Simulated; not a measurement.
# Pd2, PBE: a self-consistent calculation at fixed positions

Program: an electronic-structure code (development build), plane waves with its own PAW datasets. The system is an isolated atom, molecule or cluster in a periodic box.

## Input

Lengths are in Å, energies in eV and positions fractional. Keys for the starting density, mixing and convergence are left out.

```yaml
crystal:
  lattice:
    - [5.945278, 0.0, 0.0]
    - [0.0, 10.810615, 0.0]
    - [0.0, 0.0, 10.88574]
  atoms:
    - { symbol: Pd, position: [0.772542, 0.245197, 0.711902] }
    - { symbol: Pd, position: [0.664976, 0.077028, 0.479947] }
kpoints:
  mp_grid: { grid: [1, 1, 1], shift: [0.0, 0.0, 0.0] }
magnetization:
  spin_polarized: false
scf:
  occupations: { method: fermi_dirac }
  lower_state_search: "off"
hamiltonian:
  pseudopotentials: { kind: paw }
  xc: pbe
basis:
  ecutwfc: 420
```

## Result

- Free energy: -13939.1384 eV per cell, -6969.5692 eV per atom (its zero depends on the PAW datasets)
- Energy extrapolated to zero smearing: -13938.9716 eV per cell
- Valence electrons: 36
- k-points at the start of the run: 1
- Spin: not polarised

Electrons near each atom are the smooth valence density's integral over a sphere (radii in Å: Pd 1.40). The spheres may overlap, only waves up to 11 Å⁻¹ are summed, and the values aren't ionic charges.

| Atom | Electrons |
|---|---|
| Pd 1 | 16.89 |
| Pd 2 | 16.89 |

Long-wave Fourier components of the smooth valence density, as its integral over the cell times exp(-iG·r), in electrons:

| h k l | d, Å | Re | Im |
|---|---|---|---|
| 0 0 1 | 10.886 | -21.4 | 14.7 |
| 0 1 0 | 10.811 | 15.9 | -25.4 |
| 0 1 1 | 7.671 | 0.46 | 10.5 |
| 0 1 -1 | 7.671 | -30.1 | 13.1 |
| 1 0 0 | 5.945 | -5.87 | 29.5 |
| 0 0 2 | 5.443 | 1.31 | -3.43 |
| 0 2 0 | 5.405 | -6.76 | -13.9 |
| 1 0 1 | 5.218 | -5.92 | -13.8 |
| 1 0 -1 | 5.218 | 20.4 | -19.9 |
| 1 1 0 | 5.210 | 14.6 | 13.7 |
| 1 -1 0 | 5.210 | -28.3 | 10.7 |
| 0 1 2 | 4.862 | 7.24 | 9.59 |
| 0 1 -2 | 4.862 | 17.8 | 3.48 |
| 0 2 1 | 4.841 | -5.46 | -3.08 |

This state isn't known to be the ground state.
